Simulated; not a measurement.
# MnRh2Sn, r2SCAN: a self-consistent calculation at fixed positions

Program: an electronic-structure code (development build), plane waves with its own PAW datasets. The cell matches entry 1522970 of the Crystallography Open Database, at 1.003 times its volume per atom.

## Input

Lengths are in Å, energies in eV and positions fractional. Keys for the starting density, mixing and convergence are left out.

```yaml
crystal:
  lattice:
    - [0.0, 3.12896, 3.12896]
    - [3.12896, 0.0, 3.12896]
    - [3.12896, 3.12896, 0.0]
  atoms:
    - { symbol: Mn, position: [0.0, 0.0, 0.0] }
    - { symbol: Rh, position: [0.25, 0.25, 0.25] }
    - { symbol: Rh, position: [0.75, 0.75, 0.75] }
    - { symbol: Sn, position: [0.5, 0.5, 0.5] }
kpoints:
  mp_grid: { grid: [5, 5, 5], shift: [0.0, 0.0, 0.0] }
magnetization:
  spin_polarized: false
scf:
  occupations: { method: cold, width: 0.0103 }
  lower_state_search: "off"
hamiltonian:
  pseudopotentials: { kind: paw }
  xc: r2scan
basis:
  ecutwfc: 500
```

## Result

- Free energy: -22772.2326 eV per cell, -5693.0582 eV per atom (its zero depends on the PAW datasets)
- Energy extrapolated to zero smearing: -22772.2326 eV per cell
- Valence electrons: 63
- k-points at the start of the run: 10
- Spin: not polarised

Electrons near each atom are the smooth valence density's integral over a sphere (radii in Å: Mn 1.40, Rh 1.40, Sn 1.40). The spheres may overlap, only waves up to 11 Å⁻¹ are summed, and the values aren't ionic charges.

| Atom | Electrons |
|---|---|
| Mn 1 | 14.43 |
| Rh 2 | 16.36 |
| Rh 3 | 16.36 |
| Sn 4 | 12.49 |

Long-wave Fourier components of the smooth valence density, as its integral over the cell times exp(-iG·r), in electrons:

| h k l | d, Å | Re | Im |
|---|---|---|---|
| 0 0 1 | 3.613 | 2.13 | 0.00 |
| 0 1 0 | 3.613 | 2.13 | 0.00 |
| 1 0 0 | 3.613 | 2.13 | 0.00 |
| 1 1 1 | 3.613 | 2.13 | 0.00 |
| 0 1 1 | 3.129 | -3.11 | 0.00 |
| 1 0 1 | 3.129 | -3.11 | 0.00 |
| 1 1 0 | 3.129 | -3.11 | 0.00 |
| 0 1 -1 | 2.212 | 29.6 | 0.00 |
| 1 0 -1 | 2.212 | 29.6 | 0.00 |
| 1 1 2 | 2.212 | 29.6 | 0.00 |
| 1 -1 0 | 2.212 | 29.6 | 0.00 |
| 1 2 1 | 2.212 | 29.6 | 0.00 |
| 2 1 1 | 2.212 | 29.6 | 0.00 |
| 0 1 2 | 1.887 | 2.23 | 0.00 |

This state isn't known to be the ground state.
